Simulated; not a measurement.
# As4BrO6Ta, PBE: a self-consistent calculation at fixed positions

Program: an electronic-structure code (development build), plane waves with its own PAW datasets. The cell is a slab in vacuum. It was generated, and needn't be a real material.

## Input

Lengths are in Å, energies in eV and positions fractional. Keys for the starting density, mixing and convergence are left out.

```yaml
crystal:
  lattice:
    - [5.165766, 0.0, 0.0]
    - [2.324295, -9.998331, 0.0]
    - [0.0, 0.0, 20.2668167]
  atoms:
    - { symbol: As, position: [0.547999, 0.312748, 0.50411871] }
    - { symbol: As, position: [0.986303, 0.390959, 0.56721247] }
    - { symbol: As, position: [0.706248, 0.985173, 0.58059521] }
    - { symbol: As, position: [0.77091, 0.853724, 0.45277817] }
    - { symbol: Br, position: [0.136053, 0.08863, 0.48335162] }
    - { symbol: O, position: [0.723735, 0.441429, 0.51381643] }
    - { symbol: O, position: [0.53123, 0.333325, 0.41940479] }
    - { symbol: O, position: [0.212412, 0.430963, 0.51905837] }
    - { symbol: O, position: [0.092465, 0.725161, 0.44520628] }
    - { symbol: O, position: [0.75884, 0.841743, 0.54209366] }
    - { symbol: O, position: [0.575263, 0.730681, 0.45523105] }
    - { symbol: Ta, position: [0.350784, 0.689409, 0.58009606] }
kpoints:
  mp_grid: { grid: [4, 2, 1], shift: [0.5, 0.5, 0.0] }
magnetization:
  spin_polarized: false
scf:
  occupations: { method: fermi_dirac }
  lower_state_search: "off"
hamiltonian:
  pseudopotentials: { kind: paw }
  xc: pbe
efield:
  axis: 3
  dipole_correction: true
  amplitude: 0.079
basis:
  ecutwfc: 420
```

## Result

- Free energy: -35525.8450 eV per cell, -2960.4871 eV per atom (its zero depends on the PAW datasets)
- Energy extrapolated to zero smearing: -35525.6023 eV per cell
- Valence electrons: 116
- k-points at the start of the run: 4
- Spin: not polarised

Electrons near each atom are the smooth valence density's integral over a sphere (radii in Å: As 1.40, Br 1.40, O 0.95, Ta 1.40). The spheres may overlap, only waves up to 11 Å⁻¹ are summed, and the values aren't ionic charges.

| Atom | Electrons |
|---|---|
| As 1 | 15.15 |
| As 2 | 15.26 |
| As 3 | 14.48 |
| As 4 | 14.86 |
| Br 5 | 5.88 |
| O 6 | 5.81 |
| O 7 | 5.54 |
| O 8 | 5.82 |
| O 9 | 5.40 |
| O 10 | 5.87 |
| O 11 | 5.49 |
| Ta 12 | 10.43 |

Long-wave Fourier components of the smooth valence density, as its integral over the cell times exp(-iG·r), in electrons:

| h k l | d, Å | Re | Im |
|---|---|---|---|
| 0 0 1 | 20.267 | -108 | 10.7 |
| 0 0 2 | 10.133 | 85.0 | -17.5 |
| 0 1 0 | 9.998 | -4.91 | 4.97 |
| 0 1 1 | 8.967 | 6.41 | -4.78 |
| 0 1 -1 | 8.967 | 3.89 | -2.48 |
| 0 1 2 | 7.117 | -9.40 | 2.85 |
| 0 1 -2 | 7.117 | -2.20 | -2.69 |
| 0 0 3 | 6.756 | -54.5 | 18.4 |
| 0 1 3 | 5.598 | 14.0 | -0.51 |
| 0 1 -3 | 5.598 | -0.67 | 9.64 |
| 0 0 4 | 5.067 | 24.0 | -13.9 |
| 1 0 0 | 5.032 | -8.55 | 23.6 |
| 0 2 0 | 4.999 | -9.79 | 38.6 |
| 1 1 0 | 4.969 | -5.14 | 20.5 |

This state isn't known to be the ground state.
